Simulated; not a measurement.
# GaMnCo2Si6Cr3, r2SCAN: a self-consistent calculation at fixed positions

Program: an electronic-structure code (development build), plane waves with its own PAW datasets. The cell is a stack of two films. It was generated, and needn't be a real material.

## Input

Lengths are in Å, energies in eV and positions fractional. Keys for the starting density, mixing and convergence are left out.

```yaml
crystal:
  lattice:
    - [4.350304, 0.033065, -0.008639]
    - [2.203787, 3.719984, -0.034615]
    - [-0.021496, -0.087039, 10.588136]
  atoms:
    - { symbol: Ga, position: [0.838027, 0.478216, 0.107861] }
    - { symbol: Mn, position: [0.493348, 0.159078, 0.236656] }
    - { symbol: Co, position: [0.520398, 0.165801, 0.027407] }
    - { symbol: Co, position: [0.21131, 0.778106, 0.173746] }
    - { symbol: Si, position: [0.399901, 0.67983, 0.647] }
    - { symbol: Si, position: [0.04927, 0.872108, 0.433556] }
    - { symbol: Si, position: [0.899594, 0.670253, 0.876856] }
    - { symbol: Si, position: [0.100739, 0.320044, 0.661039] }
    - { symbol: Si, position: [0.398771, 0.17681, 0.430088] }
    - { symbol: Si, position: [0.588087, 0.321855, 0.863865] }
    - { symbol: Cr, position: [0.75917, 0.963105, 0.653965] }
    - { symbol: Cr, position: [0.750046, 0.465114, 0.435336] }
    - { symbol: Cr, position: [0.252145, 0.95234, 0.885764] }
kpoints:
  mp_grid: { grid: [5, 5, 2], shift: [0.5, 0.0, 0.0] }
magnetization:
  spin_polarized: false
scf:
  occupations: { method: fermi_dirac, width: 0.0191 }
  lower_state_search: "off"
hamiltonian:
  pseudopotentials: { kind: paw }
  xc: r2scan
basis:
  ecutwfc: 500
```

## Result

- Free energy: -31934.4388 eV per cell, -2456.4953 eV per atom (its zero depends on the PAW datasets)
- Energy extrapolated to zero smearing: -31934.4319 eV per cell
- Valence electrons: 128
- k-points at the start of the run: 26
- Spin: not polarised

Electrons near each atom are the smooth valence density's integral over a sphere (radii in Å: Ga 1.40, Mn 1.40, Co 1.39, Si 1.40, Cr 1.40). The spheres may overlap, only waves up to 11 Å⁻¹ are summed, and the values aren't ionic charges.

| Atom | Electrons |
|---|---|
| Ga 1 | 12.19 |
| Mn 2 | 14.82 |
| Co 3 | 17.40 |
| Co 4 | 16.58 |
| Si 5 | 3.80 |
| Si 6 | 3.76 |
| Si 7 | 3.83 |
| Si 8 | 3.78 |
| Si 9 | 4.08 |
| Si 10 | 4.40 |
| Cr 11 | 13.93 |
| Cr 12 | 13.75 |
| Cr 13 | 13.82 |

Long-wave Fourier components of the smooth valence density, as its integral over the cell times exp(-iG·r), in electrons:

| h k l | d, Å | Re | Im |
|---|---|---|---|
| 0 0 1 | 10.587 | 19.3 | -17.0 |
| 0 0 2 | 5.293 | 2.02 | -17.1 |
| 1 1 0 | 3.776 | 1.02 | 5.73 |
| 1 0 0 | 3.726 | -16.3 | 5.39 |
| 0 1 0 | 3.703 | 14.8 | -6.65 |
| 1 1 -1 | 3.570 | -3.13 | 5.69 |
| 1 1 1 | 3.543 | -0.27 | 0.57 |
| 0 0 3 | 3.529 | -8.34 | -1.54 |
| 1 0 1 | 3.520 | -14.0 | -9.74 |
| 0 1 -1 | 3.513 | 15.4 | -16.6 |
| 1 0 -1 | 3.509 | -4.71 | -25.3 |
| 0 1 1 | 3.478 | 4.48 | 8.62 |
| 1 1 -2 | 3.091 | -24.0 | -11.2 |
| 0 1 -2 | 3.058 | -15.0 | -9.23 |

This state isn't known to be the ground state.
